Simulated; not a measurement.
# Mn2Cl4, r2SCAN: a self-consistent calculation at fixed positions

Program: an electronic-structure code (development build), plane waves with its own PAW datasets. The cell is a known structure type with other elements put in, at an estimated volume. It was generated, and needn't be a real material.

## Input

Lengths are in Å, energies in eV and positions fractional. Keys for the starting density, mixing and convergence are left out.

```yaml
crystal:
  lattice:
    - [3.65978119, 0.0, 0.0]
    - [0.0, 3.65978119, 0.0]
    - [0.0, 0.0, 10.554017]
  atoms:
    - { symbol: Mn, position: [0.0, 0.0, 0.0] }
    - { symbol: Mn, position: [0.5, 0.5, 0.5] }
    - { symbol: Cl, position: [0.0, 0.5, 0.125] }
    - { symbol: Cl, position: [0.0, 0.5, 0.625] }
    - { symbol: Cl, position: [0.5, 0.0, 0.375] }
    - { symbol: Cl, position: [0.5, 0.0, 0.875] }
kpoints:
  mp_grid: { grid: [5, 5, 2], shift: [0.5, 0.5, 0.5] }
magnetization:
  spin_polarized: false
scf:
  occupations: { method: methfessel_paxton, width: 0.014 }
  lower_state_search: "off"
hamiltonian:
  pseudopotentials: { kind: paw }
  xc: r2scan
basis:
  ecutwfc: 500
```

## Result

- Free energy: -12144.0089 eV per cell, -2024.0015 eV per atom (its zero depends on the PAW datasets)
- Energy extrapolated to zero smearing: -12144.0086 eV per cell
- Valence electrons: 58
- k-points at the start of the run: 6
- Spin: not polarised

Electrons near each atom are the smooth valence density's integral over a sphere (radii in Å: Mn 1.40, Cl 1.28). The spheres may overlap, only waves up to 11 Å⁻¹ are summed, and the values aren't ionic charges.

| Atom | Electrons |
|---|---|
| Mn 1 | 14.55 |
| Mn 2 | 14.55 |
| Cl 3 | 6.29 |
| Cl 4 | 6.29 |
| Cl 5 | 6.29 |
| Cl 6 | 6.29 |

Long-wave Fourier components of the smooth valence density, as the integral over the cell of the density times exp(-iG·r), in electrons:

| h k l | d, Å | Re | Im |
|---|---|---|---|
| 0 0 2 | 5.277 | 26.0 | 0.00 |
| 0 1 1 | 3.458 | 22.2 | 0.00 |
| 0 1 -1 | 3.458 | 22.2 | 0.00 |
| 1 0 1 | 3.458 | 22.2 | 0.00 |
| 1 0 -1 | 3.458 | 22.2 | 0.00 |
| 0 1 2 | 3.007 | 0.00 | 14.0 |
| 0 1 -2 | 3.007 | 0.00 | -14.0 |
| 1 0 2 | 3.007 | 0.00 | -14.0 |
| 1 0 -2 | 3.007 | 0.00 | 14.0 |
| 0 0 4 | 2.639 | 7.85 | 0.00 |
| 1 1 0 | 2.588 | 8.14 | 0.00 |
| 1 -1 0 | 2.588 | 8.14 | 0.00 |
| 0 1 3 | 2.536 | 18.6 | 0.00 |
| 0 1 -3 | 2.536 | 18.6 | 0.00 |

This state isn't known to be the ground state. Spin polarisation was switched off, and a magnetic state may lie much lower.
